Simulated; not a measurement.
# W2, PBE0: a self-consistent calculation at fixed positions

Program: an electronic-structure code (development build), plane waves with its own PAW datasets. The cell is strained, with displaced atoms. It was generated, and needn't be a real material.

## Input

Lengths are in Å, energies in eV and positions fractional. Keys for the starting density, mixing and convergence are left out.

```yaml
crystal:
  lattice:
    - [-3.145248, -0.125773, 3.102417]
    - [1.550762, -1.659722, 1.592233]
    - [1.63492, 1.702264, 1.550618]
  atoms:
    - { symbol: W, position: [0.999049, 0.974622, 0.054718], spin: 1.0 }
    - { symbol: W, position: [0.506958, 0.514486, 0.503314], spin: 1.0 }
kpoints:
  mp_grid: { grid: [2, 4, 4], shift: [0, 0, 0] }
magnetization:
  spin_polarized: true
scf:
  occupations: { method: fermi_dirac }
hamiltonian:
  pseudopotentials: { kind: paw }
  xc: pbe0
basis:
  ecutwfc: 420
```

## Result

The hybrid ran on the mesh above. Its free energy and density were then corrected to a 4×7×7 mesh, by adding the change that a PBE run showed between the two meshes.

- Free energy: -20766.2111 eV per cell, -10383.1056 eV per atom (its zero depends on the PAW datasets)
- Valence electrons: 28
- k-points at the start of the run: 20
- Spin: collinear
- Total spin moment of the cell: about 0.1 μB

Electrons near each atom are the smooth valence density's integral over a sphere (radii in Å: W 1.40). The spheres may overlap, only waves up to 11 Å⁻¹ are summed, and the values aren't ionic charges. The spin moments are the program's own, from other spheres that don't overlap.

| Atom | Electrons | Spin moment, μB |
|---|---|---|
| W 1 | 12.54 | 0.02 |
| W 2 | 12.54 | 0.02 |

Long-wave Fourier components of the smooth valence density, as its integral over the cell times exp(-iG·r), in electrons:

| h k l | d, Å | Re | Im |
|---|---|---|---|
| 1 0 0 | 4.413 | 0.01 | 0.51 |
| 0 0 1 | 2.709 | -0.38 | -2.08 |
| 0 1 0 | 2.663 | -0.06 | 1.61 |
| 1 0 -1 | 2.364 | 10.1 | 1.67 |
| 1 1 0 | 2.317 | 9.96 | 0.15 |
| 1 0 1 | 2.257 | 9.33 | -1.90 |
| 1 -1 0 | 2.245 | 9.43 | -0.50 |
| 0 1 1 | 2.237 | 9.37 | -1.40 |
| 2 0 0 | 2.206 | 9.18 | -0.35 |
| 1 -1 -1 | 2.006 | -0.06 | 0.47 |
| 1 1 1 | 1.985 | -0.01 | -0.07 |
| 2 0 -1 | 1.756 | -0.17 | 1.15 |
| 2 1 0 | 1.730 | 0.00 | 0.92 |
| 0 1 -1 | 1.679 | 4.71 | 1.03 |

This state isn't known to be the ground state.
